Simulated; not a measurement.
# Sr2F2Bi2S4, PBE: a self-consistent calculation at fixed positions

Program: an electronic-structure code (development build), plane waves with its own PAW datasets. The cell is strained, with displaced atoms. It was generated, and needn't be a real material.

## Input

Lengths are in Å, energies in eV and positions fractional. Keys for the starting density, mixing and convergence are left out.

```yaml
crystal:
  lattice:
    - [4.146035, 0.068474, -0.039277]
    - [0.068474, 4.024412, -0.000144]
    - [-0.133016, -0.000489, 13.867056]
  atoms:
    - { symbol: Sr, position: [0.228741, 0.168319, 0.085915] }
    - { symbol: Sr, position: [0.764446, 0.775094, 0.876024] }
    - { symbol: F, position: [0.763231, 0.251891, 0.000763] }
    - { symbol: F, position: [0.299854, 0.766123, 0.990081] }
    - { symbol: Bi, position: [0.299093, 0.193361, 0.612394] }
    - { symbol: Bi, position: [0.72829, 0.805692, 0.359531] }
    - { symbol: S, position: [0.253258, 0.298488, 0.369673] }
    - { symbol: S, position: [0.695516, 0.824129, 0.627693] }
    - { symbol: S, position: [0.236452, 0.271965, 0.799527] }
    - { symbol: S, position: [0.766169, 0.775852, 0.197216] }
kpoints:
  mp_grid: { grid: [4, 5, 2], shift: [0.5, 0.5, 0.5] }
magnetization:
  spin_polarized: false
scf:
  occupations: { method: fermi_dirac }
  lower_state_search: "off"
hamiltonian:
  pseudopotentials: { kind: paw }
  xc: pbe
basis:
  ecutwfc: 420
```

## Result

- Free energy: -37116.5991 eV per cell, -3711.6599 eV per atom (its zero depends on the PAW datasets)
- Energy extrapolated to zero smearing: -37116.5982 eV per cell
- Valence electrons: 88
- k-points at the start of the run: 20
- Spin: not polarised

Electrons near each atom are the smooth valence density's integral over a sphere (radii in Å: Sr 1.40, F 0.96, Bi 1.40, S 1.32). The spheres may overlap, only waves up to 11 Å⁻¹ are summed, and the values aren't ionic charges.

| Atom | Electrons |
|---|---|
| Sr 1 | 8.20 |
| Sr 2 | 8.01 |
| F 3 | 6.73 |
| F 4 | 6.75 |
| Bi 5 | 12.92 |
| Bi 6 | 12.83 |
| S 7 | 5.25 |
| S 8 | 5.52 |
| S 9 | 5.33 |
| S 10 | 5.49 |

Long-wave Fourier components of the smooth valence density, as the integral over the cell of the density times exp(-iG·r), in electrons:

| h k l | d, Å | Re | Im |
|---|---|---|---|
| 0 0 1 | 13.865 | 4.38 | 0.38 |
| 0 0 2 | 6.933 | 8.04 | 1.57 |
| 0 0 3 | 4.622 | 22.2 | 3.21 |
| 1 0 0 | 4.144 | -5.18 | 0.39 |
| 0 1 0 | 4.023 | 12.2 | 0.33 |
| 1 0 -1 | 3.991 | -4.75 | 2.55 |
| 1 0 1 | 3.950 | 12.7 | -1.42 |
| 0 1 1 | 3.864 | 6.60 | 0.72 |
| 0 1 -1 | 3.863 | -9.21 | 1.25 |
| 1 0 -2 | 3.587 | 14.9 | -7.34 |
| 1 0 2 | 3.527 | -18.1 | -2.93 |
| 0 1 2 | 3.480 | -15.3 | -9.59 |
| 0 1 -2 | 3.479 | 18.7 | -0.43 |
| 0 0 4 | 3.466 | -18.0 | -9.33 |

This state isn't known to be the ground state.
